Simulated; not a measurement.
# CsCrP2S7, PBEsol: a self-consistent calculation at fixed positions

Program: an electronic-structure code (development build), plane waves with its own PAW datasets. The cell matches entry 2228057 of the Crystallography Open Database, at 1.017 times its volume per atom.

## Input

Lengths are in Å, energies in eV and positions fractional. Keys for the starting density, mixing and convergence are left out.

```yaml
crystal:
  lattice:
    - [4.31797609, 4.80042759, 0.0]
    - [4.31797609, -4.80042759, 0.0]
    - [0.89461211, 0.0, -6.7299218]
  atoms:
    - { symbol: Cs, position: [0.89716, 0.10284, 0.0] }
    - { symbol: Cr, position: [0.48837, 0.51163, 0.5] }
    - { symbol: P, position: [0.94007, 0.66113, 0.5753] }
    - { symbol: P, position: [0.33887, 0.05993, 0.4247] }
    - { symbol: S, position: [0.67587, 0.64289, 0.7663] }
    - { symbol: S, position: [0.35711, 0.32413, 0.2337] }
    - { symbol: S, position: [0.84387, 0.52393, 0.3352] }
    - { symbol: S, position: [0.47607, 0.15613, 0.6648] }
    - { symbol: S, position: [0.17438, 0.54942, 0.7166] }
    - { symbol: S, position: [0.45058, 0.82562, 0.2834] }
    - { symbol: S, position: [0.0073, 0.9927, 0.5] }
kpoints:
  mp_grid: { grid: [3, 3, 3], shift: [0.5, 0.5, 0.5] }
magnetization:
  spin_polarized: true
scf:
  occupations: { method: fermi_dirac }
hamiltonian:
  pseudopotentials: { kind: paw }
  xc: pbesol
basis:
  ecutwfc: 420
```

## Result

- Free energy: -16615.7415 eV per cell, -1510.5220 eV per atom (its zero depends on the PAW datasets)
- Energy extrapolated to zero smearing: -16615.7407 eV per cell
- Valence electrons: 75
- k-points at the start of the run: 10
- Spin: collinear
- Total spin moment of the cell: about 3.0 μB

Electrons near each atom are the smooth valence density's integral over a sphere (radii in Å: Cs 1.40, Cr 1.40, P 1.39, S 1.32). The spheres may overlap, only waves up to 11 Å⁻¹ are summed, and the values aren't ionic charges. The spin moments are the program's own, from other spheres that don't overlap.

| Atom | Electrons | Spin moment, μB |
|---|---|---|
| Cs 1 | 6.68 | 0.00 |
| Cr 2 | 13.33 | 2.63 |
| P 3 | 5.54 | 0.01 |
| P 4 | 5.54 | 0.01 |
| S 5 | 5.43 | -0.01 |
| S 6 | 5.43 | -0.01 |
| S 7 | 5.42 | -0.01 |
| S 8 | 5.42 | -0.01 |
| S 9 | 5.45 | -0.01 |
| S 10 | 5.45 | -0.01 |
| S 11 | 5.46 | 0.01 |

Long-wave Fourier components of the smooth valence density, as its integral over the cell times exp(-iG·r), in electrons:

| h k l | d, Å | Re | Im |
|---|---|---|---|
| 0 0 1 | 6.730 | -24.2 | 0.00 |
| 0 1 0 | 6.389 | -10.6 | 0.91 |
| 1 0 0 | 6.389 | -10.6 | -0.91 |
| 0 1 1 | 4.880 | 8.81 | -8.53 |
| 1 0 1 | 4.880 | 8.81 | 8.53 |
| 1 -1 0 | 4.800 | 14.7 | -3.05 |
| 0 1 -1 | 4.422 | 13.9 | -2.09 |
| 1 0 -1 | 4.422 | 13.9 | 2.09 |
| 1 1 0 | 4.280 | 5.37 | 0.00 |
| 1 -1 1 | 3.908 | -8.82 | 9.69 |
| 1 -1 -1 | 3.908 | -8.82 | 9.69 |
| 1 1 1 | 3.849 | -10.1 | 0.00 |
| 1 1 -1 | 3.414 | 0.99 | 0.00 |
| 0 0 2 | 3.365 | 4.32 | 0.00 |

This state isn't known to be the ground state.
